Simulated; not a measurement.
# V2Rh4Sn2, PBE: a self-consistent calculation at fixed positions

Program: an electronic-structure code (development build), plane waves with its own PAW datasets. The cell is a slab in vacuum. It was generated, and needn't be a real material.

## Input

Lengths are in Å, energies in eV and positions fractional. Keys for the starting density, mixing and convergence are left out.

```yaml
crystal:
  lattice:
    - [7.858235, 0.0, 0.0]
    - [-1.142913, -4.316805, 0.0]
    - [0.0, 0.0, 15.552823]
  atoms:
    - { symbol: V, position: [0.790254, 0.318372, 0.07108] }
    - { symbol: V, position: [0.201662, 0.022448, 0.204608] }
    - { symbol: Rh, position: [0.411395, 0.141079, 0.054263] }
    - { symbol: Rh, position: [0.87056, 0.899132, 0.164933] }
    - { symbol: Rh, position: [0.117262, 0.49798, 0.109622] }
    - { symbol: Rh, position: [0.579408, 0.250883, 0.219547] }
    - { symbol: Sn, position: [0.058636, 0.955079, 0.023358] }
    - { symbol: Sn, position: [0.465917, 0.699991, 0.142408] }
kpoints:
  mp_grid: { grid: [3, 4, 1], shift: [0.0, 0.5, 0.0] }
magnetization:
  spin_polarized: false
scf:
  occupations: { method: fermi_dirac }
  lower_state_search: "off"
hamiltonian:
  pseudopotentials: { kind: paw }
  xc: pbe
basis:
  ecutwfc: 420
```

## Result

- Free energy: -43478.5165 eV per cell, -5434.8146 eV per atom (its zero depends on the PAW datasets)
- Energy extrapolated to zero smearing: -43478.2725 eV per cell
- Valence electrons: 122
- k-points at the start of the run: 6
- Spin: not polarised

Electrons near each atom are the smooth valence density's integral over a sphere (radii in Å: V 1.40, Rh 1.40, Sn 1.40). The spheres may overlap, only waves up to 11 Å⁻¹ are summed, and the values aren't ionic charges.

| Atom | Electrons |
|---|---|
| V 1 | 11.81 |
| V 2 | 11.81 |
| Rh 3 | 16.15 |
| Rh 4 | 16.08 |
| Rh 5 | 16.26 |
| Rh 6 | 16.03 |
| Sn 7 | 12.37 |
| Sn 8 | 12.39 |

Long-wave Fourier components of the smooth valence density, as its integral over the cell times exp(-iG·r), in electrons:

| h k l | d, Å | Re | Im |
|---|---|---|---|
| 0 0 1 | 15.553 | 77.4 | -77.2 |
| 0 0 2 | 7.776 | -0.14 | -77.1 |
| 1 0 0 | 7.596 | 1.30 | -6.97 |
| 1 0 1 | 6.826 | 5.95 | -3.25 |
| 1 0 -1 | 6.826 | 7.63 | -12.1 |
| 1 0 2 | 5.434 | 7.63 | -10.4 |
| 1 0 -2 | 5.434 | 14.8 | -4.62 |
| 0 0 3 | 5.184 | -27.6 | -26.8 |
| 0 1 0 | 4.317 | 18.3 | -13.8 |
| 1 0 3 | 4.282 | -3.00 | -13.8 |
| 1 0 -3 | 4.282 | 8.49 | 4.89 |
| 1 -1 0 | 4.249 | -1.05 | -20.1 |
| 0 1 1 | 4.160 | 2.82 | -18.0 |
| 0 1 -1 | 4.160 | 17.0 | 2.11 |

This state isn't known to be the ground state.
